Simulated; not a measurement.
# Sr2H2Ge2Ga2, a composed functional: a self-consistent calculation at fixed positions

Program: an electronic-structure code (development build), plane waves with its own PAW datasets. The cell is strained, with displaced atoms. It was generated, and needn't be a real material.

## Input

Lengths are in Å, energies in eV and positions fractional. Keys for the starting density, mixing and convergence are left out.

```yaml
crystal:
  lattice:
    - [4.238767, -0.126746, -4.941058]
    - [-2.097798, 3.661441, 0.111605]
    - [4.140944, 0.120117, 4.85794]
  atoms:
    - { symbol: Sr, position: [0.004859, 0.977413, 0.990396] }
    - { symbol: Sr, position: [0.511654, 0.993174, 0.499631] }
    - { symbol: H, position: [0.375397, 0.317431, 0.282106] }
    - { symbol: H, position: [0.880008, 0.353395, 0.79569] }
    - { symbol: Ge, position: [0.456479, 0.666432, 0.877388] }
    - { symbol: Ge, position: [0.947333, 0.684368, 0.375106] }
    - { symbol: Ga, position: [0.060095, 0.364598, 0.61685] }
    - { symbol: Ga, position: [0.539118, 0.298554, 0.105708] }
kpoints:
  mp_grid: { grid: [3, 5, 3], shift: [0.5, 0.0, 0.0] }
magnetization:
  spin_polarized: false
scf:
  occupations: { method: fermi_dirac, width: 0.0342 }
  lower_state_search: "off"
hamiltonian:
  pseudopotentials: { kind: paw }
  xc: { exchange: r2scan, correlation: pbesol }
basis:
  ecutwfc: 500
```

## Result

- Free energy: -23368.3096 eV per cell, -2921.0387 eV per atom (its zero depends on the PAW datasets)
- Energy extrapolated to zero smearing: -23368.3096 eV per cell
- Valence electrons: 76
- k-points at the start of the run: 23
- Spin: not polarised

Electrons near each atom are the smooth valence density's integral over a sphere (radii in Å: Sr 1.40, H 0.66, Ge 1.40, Ga 1.40). The spheres may overlap, only waves up to 11 Å⁻¹ are summed, and the values aren't ionic charges.

| Atom | Electrons |
|---|---|
| Sr 1 | 8.09 |
| Sr 2 | 8.05 |
| H 3 | 0.72 |
| H 4 | 0.71 |
| Ge 5 | 13.18 |
| Ge 6 | 13.11 |
| Ga 7 | 12.26 |
| Ga 8 | 12.30 |

Long-wave Fourier components of the smooth valence density, as its integral over the cell times exp(-iG·r), in electrons:

| h k l | d, Å | Re | Im |
|---|---|---|---|
| 0 0 1 | 5.856 | 0.71 | 0.92 |
| 1 0 0 | 5.814 | -0.61 | -0.44 |
| 1 0 -1 | 4.894 | -26.3 | 0.53 |
| 1 -1 0 | 3.949 | -1.07 | -1.41 |
| 0 1 -1 | 3.799 | 2.12 | 1.43 |
| 0 1 0 | 3.656 | -9.03 | 1.92 |
| 1 -1 1 | 3.636 | -11.6 | -2.50 |
| 1 0 1 | 3.634 | -10.4 | -1.07 |
| 1 -1 -1 | 3.002 | 39.0 | 0.05 |
| 1 0 -2 | 2.985 | 0.27 | -0.24 |
| 2 -1 0 | 2.979 | 12.2 | -3.65 |
| 2 0 -1 | 2.968 | -0.26 | 0.94 |
| 0 0 2 | 2.928 | 10.9 | 2.78 |
| 2 0 0 | 2.907 | 39.0 | 0.95 |

This state isn't known to be the ground state.
